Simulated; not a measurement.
# TmMgGa, r2SCAN: a self-consistent calculation at fixed positions

Program: an electronic-structure code (development build), plane waves with its own PAW datasets. The system is an isolated atom, molecule or cluster in a periodic box.

## Input

Lengths are in Å, energies in eV and positions fractional. Keys for the starting density, mixing and convergence are left out.

```yaml
crystal:
  lattice:
    - [10.736859, 0.0, 0.0]
    - [0.0, 12.208178, 0.0]
    - [0.0, 0.0, 13.078402]
  atoms:
    - { symbol: Tm, position: [0.566597576, 0.404327957, 0.421407916] }
    - { symbol: Mg, position: [0.433402424, 0.618830885, 0.355806521] }
    - { symbol: Ga, position: [0.561527699, 0.381169115, 0.644193479] }
kpoints:
  mp_grid: { grid: [1, 1, 1], shift: [0.0, 0.0, 0.0] }
magnetization:
  spin_polarized: false
scf:
  occupations: { method: fermi_dirac }
  lower_state_search: standard
hamiltonian:
  pseudopotentials: { kind: paw }
  xc: r2scan
basis:
  ecutwfc: 500
```

## Result

- Free energy: -18632.6368 eV per cell, -6210.8789 eV per atom (its zero depends on the PAW datasets)
- Energy extrapolated to zero smearing: -18632.4130 eV per cell
- Valence electrons: 46
- k-points at the start of the run: 1
- Spin: not polarised

Electrons near each atom are the smooth valence density's integral over a sphere (radii in Å: Tm 1.40, Mg 1.40, Ga 1.40). The spheres may overlap, only waves up to 11 Å⁻¹ are summed, and the values aren't ionic charges.

| Atom | Electrons |
|---|---|
| Tm 1 | 20.83 |
| Mg 2 | 8.74 |
| Ga 3 | 11.61 |

Long-wave Fourier components of the smooth valence density, as its integral over the cell times exp(-iG·r), in electrons:

| h k l | d, Å | Re | Im |
|---|---|---|---|
| 0 0 1 | 13.078 | -33.4 | -8.06 |
| 0 1 0 | 12.208 | -34.7 | -14.6 |
| 1 0 0 | 10.737 | -40.5 | 9.79 |
| 0 1 1 | 8.924 | 31.4 | 18.7 |
| 0 1 -1 | 8.924 | 19.7 | 5.32 |
| 1 0 1 | 8.299 | 27.0 | -1.21 |
| 1 0 -1 | 8.299 | 32.1 | -15.2 |
| 1 1 0 | 8.062 | 41.4 | 5.21 |
| 1 -1 0 | 8.062 | 20.1 | -20.7 |
| 1 1 1 | 6.863 | -34.2 | -11.8 |
| 1 1 -1 | 6.863 | -26.5 | 3.49 |
| 1 -1 1 | 6.863 | -8.28 | 13.1 |
| 1 -1 -1 | 6.863 | -21.6 | 21.1 |
| 0 0 2 | 6.539 | 6.48 | 14.4 |

This state isn't known to be the ground state.
